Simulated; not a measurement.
# LuAu3, PBE: a self-consistent calculation at fixed positions

Program: an electronic-structure code (development build), plane waves with its own PAW datasets. The cell is a known structure type with other elements put in, at an estimated volume. It was generated, and needn't be a real material.

## Input

Lengths are in Å, energies in eV and positions fractional. Keys for the starting density, mixing and convergence are left out.

```yaml
crystal:
  lattice:
    - [4.244377, 0.0, 0.0]
    - [0.0, 4.244377, 0.0]
    - [0.0, 0.0, 4.244377]
  atoms:
    - { symbol: Lu, position: [0.0, 0.0, 0.0] }
    - { symbol: Au, position: [0.0, 0.5, 0.5] }
    - { symbol: Au, position: [0.5, 0.0, 0.5] }
    - { symbol: Au, position: [0.5, 0.5, 0.0] }
kpoints:
  mp_grid: { grid: [4, 4, 4], shift: [0.5, 0.5, 0.5] }
magnetization:
  spin_polarized: false
scf:
  occupations: { method: fermi_dirac }
  lower_state_search: "off"
hamiltonian:
  pseudopotentials: { kind: paw }
  xc: pbe
basis:
  ecutwfc: 420
```

## Result

- Free energy: -54182.3408 eV per cell, -13545.5852 eV per atom (its zero depends on the PAW datasets)
- Energy extrapolated to zero smearing: -54182.2817 eV per cell
- Valence electrons: 82
- k-points at the start of the run: 4
- Spin: not polarised

Electrons near each atom are the smooth valence density's integral over a sphere (radii in Å: Lu 1.40, Au 1.40). The spheres may overlap, only waves up to 11 Å⁻¹ are summed, and the values aren't ionic charges.

| Atom | Electrons |
|---|---|
| Lu 1 | 22.88 |
| Au 2 | 17.86 |
| Au 3 | 17.86 |
| Au 4 | 17.86 |

Long-wave Fourier components of the smooth valence density, as its integral over the cell times exp(-iG·r), in electrons:

| h k l | d, Å | Re | Im |
|---|---|---|---|
| 0 0 1 | 4.244 | 5.38 | 0.00 |
| 0 1 0 | 4.244 | 5.38 | 0.00 |
| 1 0 0 | 4.244 | 5.38 | 0.00 |
| 0 1 1 | 3.001 | 5.44 | 0.00 |
| 0 1 -1 | 3.001 | 5.44 | 0.00 |
| 1 0 1 | 3.001 | 5.44 | 0.00 |
| 1 0 -1 | 3.001 | 5.44 | 0.00 |
| 1 1 0 | 3.001 | 5.44 | 0.00 |
| 1 -1 0 | 3.001 | 5.44 | 0.00 |
| 1 1 1 | 2.450 | 43.3 | 0.00 |
| 1 1 -1 | 2.450 | 43.3 | 0.00 |
| 1 -1 1 | 2.450 | 43.3 | 0.00 |
| 1 -1 -1 | 2.450 | 43.3 | 0.00 |
| 0 0 2 | 2.122 | 36.5 | 0.00 |

This state isn't known to be the ground state.
